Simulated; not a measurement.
# La2RuO4, r2SCAN: a self-consistent calculation at fixed positions

Program: an electronic-structure code (development build), plane waves with its own PAW datasets. The cell is a known structure type with other elements put in, then strained and with its atoms displaced. It was generated, and needn't be a real material.

## Input

Lengths are in Å, energies in eV and positions fractional. Keys for the starting density, mixing and convergence are left out.

```yaml
crystal:
  lattice:
    - [-0.182322, 4.041853, 0.011675]
    - [3.84793, -0.182322, -0.006298]
    - [1.843143, 1.910599, -6.368117]
  atoms:
    - { symbol: La, position: [0.364466, 0.279855, 0.330458] }
    - { symbol: La, position: [0.559232, 0.681009, 0.734207] }
    - { symbol: Ru, position: [0.90782, 0.054258, 0.02037] }
    - { symbol: O, position: [0.409951, 0.957548, 0.986617] }
    - { symbol: O, position: [0.98312, 0.540538, 0.978848] }
    - { symbol: O, position: [0.193524, 0.206102, 0.650663] }
    - { symbol: O, position: [0.814908, 0.824794, 0.323532] }
kpoints:
  mp_grid: { grid: [5, 5, 3], shift: [0.0, 0.5, 0.0] }
magnetization:
  spin_polarized: false
scf:
  occupations: { method: fermi_dirac, width: 0.0106 }
  lower_state_search: "off"
hamiltonian:
  pseudopotentials: { kind: paw }
  xc: r2scan
basis:
  ecutwfc: 500
```

## Result

- Free energy: -20699.9570 eV per cell, -2957.1367 eV per atom (its zero depends on the PAW datasets)
- Energy extrapolated to zero smearing: -20699.9563 eV per cell
- Valence electrons: 62
- k-points at the start of the run: 38
- Spin: not polarised

Electrons near each atom are the smooth valence density's integral over a sphere (radii in Å: La 1.40, Ru 1.40, O 0.95). The spheres may overlap, only waves up to 11 Å⁻¹ are summed, and the values aren't ionic charges.

| Atom | Electrons |
|---|---|
| La 1 | 8.41 |
| La 2 | 8.31 |
| Ru 3 | 15.90 |
| O 4 | 5.75 |
| O 5 | 5.86 |
| O 6 | 5.75 |
| O 7 | 5.69 |

Long-wave Fourier components of the smooth valence density, as its integral over the cell times exp(-iG·r), in electrons:

| h k l | d, Å | Re | Im |
|---|---|---|---|
| 0 0 1 | 6.371 | 14.5 | -0.05 |
| 1 0 0 | 3.848 | 5.06 | 1.81 |
| 1 0 1 | 3.835 | 14.0 | 3.40 |
| 0 1 1 | 3.676 | 7.01 | -2.11 |
| 0 1 0 | 3.670 | 10.9 | -1.93 |
| 0 0 2 | 3.185 | 7.88 | 1.64 |
| 1 0 -1 | 2.931 | 4.39 | 7.56 |
| 1 -1 0 | 2.916 | 12.3 | 5.96 |
| 1 0 2 | 2.915 | 8.54 | -0.83 |
| 0 1 2 | 2.851 | 3.99 | -5.57 |
| 0 1 -1 | 2.843 | 7.78 | 4.43 |
| 1 1 1 | 2.658 | 16.2 | -1.60 |
| 1 -1 -1 | 2.658 | -6.16 | 6.27 |
| 1 -1 1 | 2.645 | -11.1 | 2.44 |

This state isn't known to be the ground state.
